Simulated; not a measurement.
# Pt3Sm, a composed functional: a self-consistent calculation at fixed positions

Program: an electronic-structure code (development build), plane waves with its own PAW datasets. The cell is a known structure type with other elements put in, at an estimated volume. It was generated, and needn't be a real material.

## Input

Lengths are in Å, energies in eV and positions fractional. Keys for the starting density, mixing and convergence are left out.

```yaml
crystal:
  lattice:
    - [4.141212, 0.0, 0.0]
    - [0.0, 4.141212, 0.0]
    - [0.0, 0.0, 4.141212]
  atoms:
    - { symbol: Pt, position: [0.0, 0.5, 0.5], spin: 0.0 }
    - { symbol: Pt, position: [0.5, 0.0, 0.5], spin: 0.0 }
    - { symbol: Pt, position: [0.5, 0.5, 0.0], spin: 0.0 }
    - { symbol: Sm, position: [0.0, 0.0, 0.0], spin: 5.0 }
kpoints:
  mp_grid: { grid: [3, 3, 3], shift: [0, 0, 0] }
magnetization:
  spin_polarized: true
scf:
  occupations: { method: fermi_dirac }
hamiltonian:
  pseudopotentials: { kind: paw }
  xc:
    exchange: pbe
    correlation: pbe
    exx: [{ coeff: 0.349, omega: 0.583 }, { coeff: 0.057 }]
basis:
  ecutwfc: 420
```

## Result

The hybrid ran on the mesh above. Its free energy and density were then corrected to a 4×4×4 mesh, by adding the change that a PBE run showed between the two meshes.

- Free energy: -45827.1318 eV per cell, -11456.7829 eV per atom (its zero depends on the PAW datasets)
- Valence electrons: 70
- Spin: collinear
- Total spin moment of the cell: about 4.6 μB

Electrons near each atom are the smooth valence density's integral over a sphere (radii in Å: Pt 1.40, Sm 1.40). The spheres may overlap, only waves up to 11 Å⁻¹ are summed, and the values aren't ionic charges. The spin moments are the program's own, from other spheres that don't overlap.

| Atom | Electrons | Spin moment, μB |
|---|---|---|
| Pt 1 | 17.04 | -0.16 |
| Pt 2 | 17.04 | -0.15 |
| Pt 3 | 17.04 | -0.15 |
| Sm 4 | 13.79 | 5.05 |

Long-wave Fourier components of the smooth valence density, as its integral over the cell times exp(-iG·r), in electrons:

| h k l | d, Å | Re | Im |
|---|---|---|---|
| 0 0 1 | 4.141 | -2.61 | 0.00 |
| 0 1 0 | 4.141 | -2.61 | 0.00 |
| 1 0 0 | 4.141 | -2.60 | 0.00 |
| 0 1 1 | 2.928 | -2.30 | 0.00 |
| 0 1 -1 | 2.928 | -2.29 | 0.00 |
| 1 0 1 | 2.928 | -2.28 | 0.00 |
| 1 0 -1 | 2.928 | -2.28 | 0.00 |
| 1 1 0 | 2.928 | -2.28 | 0.00 |
| 1 -1 0 | 2.928 | -2.28 | 0.00 |
| 1 1 1 | 2.391 | 31.8 | 0.00 |
| 1 1 -1 | 2.391 | 31.8 | 0.00 |
| 1 -1 1 | 2.391 | 31.8 | 0.00 |
| 1 -1 -1 | 2.391 | 31.8 | 0.00 |
| 0 0 2 | 2.071 | 25.6 | 0.00 |

This state isn't known to be the ground state. An open f shell has many self-consistent states, and a run often ends in a higher one.
